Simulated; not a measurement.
# Na2Al2H8, a composed functional: a self-consistent calculation at fixed positions

Program: an electronic-structure code (development build), plane waves with its own PAW datasets. The cell is a known structure type with other elements put in, at an estimated volume, with no exact symmetry. It was generated, and needn't be a real material.

## Input

Lengths are in Å, energies in eV and positions fractional. Keys for the starting density, mixing and convergence are left out.

```yaml
crystal:
  lattice:
    - [-0.00123774, 4.82688886, 0.00123374]
    - [4.82091011, -0.00123774, -0.05070741]
    - [2.46526711, 2.41147734, -5.29456318]
  atoms:
    - { symbol: Na, position: [0.368322, 0.137591, 0.751953] }
    - { symbol: Na, position: [0.616026, 0.875227, 0.248677] }
    - { symbol: Al, position: [0.878914, 0.640175, 0.735294] }
    - { symbol: Al, position: [0.128667, 0.390545, 0.248652] }
    - { symbol: H, position: [0.631697, 0.302151, 0.922321] }
    - { symbol: H, position: [0.810512, 0.451734, 0.410918] }
    - { symbol: H, position: [0.941857, 0.79511, 0.922541] }
    - { symbol: H, position: [0.285884, 0.130655, 0.420407] }
    - { symbol: H, position: [0.368395, 0.697072, 0.082907] }
    - { symbol: H, position: [0.197037, 0.565217, 0.580524] }
    - { symbol: H, position: [0.053606, 0.222199, 0.083675] }
    - { symbol: H, position: [0.724806, 0.862376, 0.584485] }
kpoints:
  mp_grid: { grid: [4, 4, 4], shift: [0.0, 0.5, 0.0] }
magnetization:
  spin_polarized: false
scf:
  occupations: { method: fermi_dirac }
  lower_state_search: "off"
hamiltonian:
  pseudopotentials: { kind: paw }
  xc: { exchange: r2scan, correlation: pbe }
basis:
  ecutwfc: 500
```

## Result

- Free energy: -4188.9691 eV per cell, -349.0808 eV per atom (its zero depends on the PAW datasets)
- Energy extrapolated to zero smearing: -4188.9691 eV per cell
- Valence electrons: 32
- k-points at the start of the run: 32
- Spin: not polarised

Electrons near each atom are the smooth valence density's integral over a sphere (radii in Å: Na 1.40, Al 1.40, H 0.66). The spheres may overlap, only waves up to 11 Å⁻¹ are summed, and the values aren't ionic charges.

| Atom | Electrons |
|---|---|
| Na 1 | 8.29 |
| Na 2 | 8.31 |
| Al 3 | 2.46 |
| Al 4 | 2.47 |
| H 5 | 0.70 |
| H 6 | 0.73 |
| H 7 | 0.69 |
| H 8 | 0.70 |
| H 9 | 0.74 |
| H 10 | 0.73 |
| H 11 | 0.70 |
| H 12 | 0.75 |

Long-wave Fourier components of the smooth valence density, as the integral over the cell of the density times exp(-iG·r), in electrons:

| h k l | d, Å | Re | Im |
|---|---|---|---|
| 0 0 1 | 5.269 | 0.09 | -0.09 |
| 0 1 1 | 4.419 | 8.61 | -0.41 |
| 1 0 0 | 4.389 | -8.08 | -0.54 |
| 1 0 1 | 4.388 | 7.72 | 0.50 |
| 0 1 0 | 4.349 | 7.72 | -0.16 |
| 1 -1 0 | 3.412 | 0.48 | 0.02 |
| 1 1 1 | 3.410 | -0.70 | 0.05 |
| 1 -1 -1 | 2.884 | -13.7 | -1.22 |
| 1 1 2 | 2.882 | 14.0 | 0.14 |
| 0 1 2 | 2.868 | -6.92 | 0.45 |
| 1 -1 1 | 2.844 | 13.9 | 1.42 |
| 1 1 0 | 2.844 | -13.8 | -0.01 |
| 1 0 -1 | 2.841 | -7.79 | -0.44 |
| 1 0 2 | 2.840 | 7.94 | 0.33 |

This state isn't known to be the ground state.
